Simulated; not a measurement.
# Hg2La2Cs2Se6, PBE: a self-consistent calculation at fixed positions

Program: an electronic-structure code (development build), plane waves with its own PAW datasets. The cell is strained, with displaced atoms. It was generated, and needn't be a real material.

## Input

Lengths are in Å, energies in eV and positions fractional. Keys for the starting density, mixing and convergence are left out.

```yaml
crystal:
  lattice:
    - [4.323118, 0.020446, 0.010088]
    - [2.125019, -7.68019, -0.000662]
    - [-0.026147, -0.008276, -11.215247]
  atoms:
    - { symbol: Hg, position: [0.425886, 0.088247, 0.7524] }
    - { symbol: Hg, position: [0.532887, 0.917556, 0.251027] }
    - { symbol: La, position: [0.986138, 0.002289, 0.003667] }
    - { symbol: La, position: [0.014037, 0.985731, 0.502949] }
    - { symbol: Cs, position: [0.74304, 0.520611, 0.74181] }
    - { symbol: Cs, position: [0.241526, 0.487607, 0.242575] }
    - { symbol: Se, position: [0.353238, 0.252496, 0.947991] }
    - { symbol: Se, position: [0.627546, 0.743383, 0.45675] }
    - { symbol: Se, position: [0.612525, 0.754282, 0.059305] }
    - { symbol: Se, position: [0.382365, 0.259573, 0.543225] }
    - { symbol: Se, position: [0.073645, 0.876626, 0.756614] }
    - { symbol: Se, position: [0.929926, 0.119484, 0.257744] }
kpoints:
  mp_grid: { grid: [4, 3, 2], shift: [0.5, 0.0, 0.5] }
magnetization:
  spin_polarized: false
scf:
  occupations: { method: fermi_dirac }
  lower_state_search: "off"
hamiltonian:
  pseudopotentials: { kind: paw }
  xc: pbe
basis:
  ecutwfc: 420
```

## Result

- Free energy: -84298.0204 eV per cell, -7024.8350 eV per atom (its zero depends on the PAW datasets)
- Energy extrapolated to zero smearing: -84298.0204 eV per cell
- Valence electrons: 176
- k-points at the start of the run: 12
- Spin: not polarised

Electrons near each atom are the smooth valence density's integral over a sphere (radii in Å: Hg 1.40, La 1.40, Cs 1.40, Se 1.40). The spheres may overlap, only waves up to 11 Å⁻¹ are summed, and the values aren't ionic charges.

| Atom | Electrons |
|---|---|
| Hg 1 | 18.69 |
| Hg 2 | 18.73 |
| La 3 | 8.22 |
| La 4 | 8.21 |
| Cs 5 | 6.71 |
| Cs 6 | 6.71 |
| Se 7 | 15.10 |
| Se 8 | 15.08 |
| Se 9 | 15.13 |
| Se 10 | 14.99 |
| Se 11 | 15.13 |
| Se 12 | 15.12 |

Long-wave Fourier components of the smooth valence density, as its integral over the cell times exp(-iG·r), in electrons:

| h k l | d, Å | Re | Im |
|---|---|---|---|
| 0 0 1 | 11.215 | -0.76 | -0.70 |
| 0 1 0 | 7.690 | 55.5 | 0.73 |
| 0 1 1 | 6.347 | 16.1 | -1.32 |
| 0 1 -1 | 6.338 | -12.8 | 0.42 |
| 0 0 2 | 5.608 | -13.2 | 0.41 |
| 0 1 2 | 4.534 | -20.1 | 2.24 |
| 0 1 -2 | 4.528 | -27.6 | -2.89 |
| 1 0 0 | 4.172 | -29.5 | -5.36 |
| 1 1 0 | 4.151 | -30.0 | -3.85 |
| 1 0 -1 | 3.917 | -21.5 | -4.08 |
| 1 0 1 | 3.904 | 23.8 | -0.93 |
| 1 1 -1 | 3.898 | 14.1 | -0.37 |
| 1 1 1 | 3.888 | -17.1 | -1.12 |
| 0 2 0 | 3.845 | -14.8 | 1.46 |

This state isn't known to be the ground state.
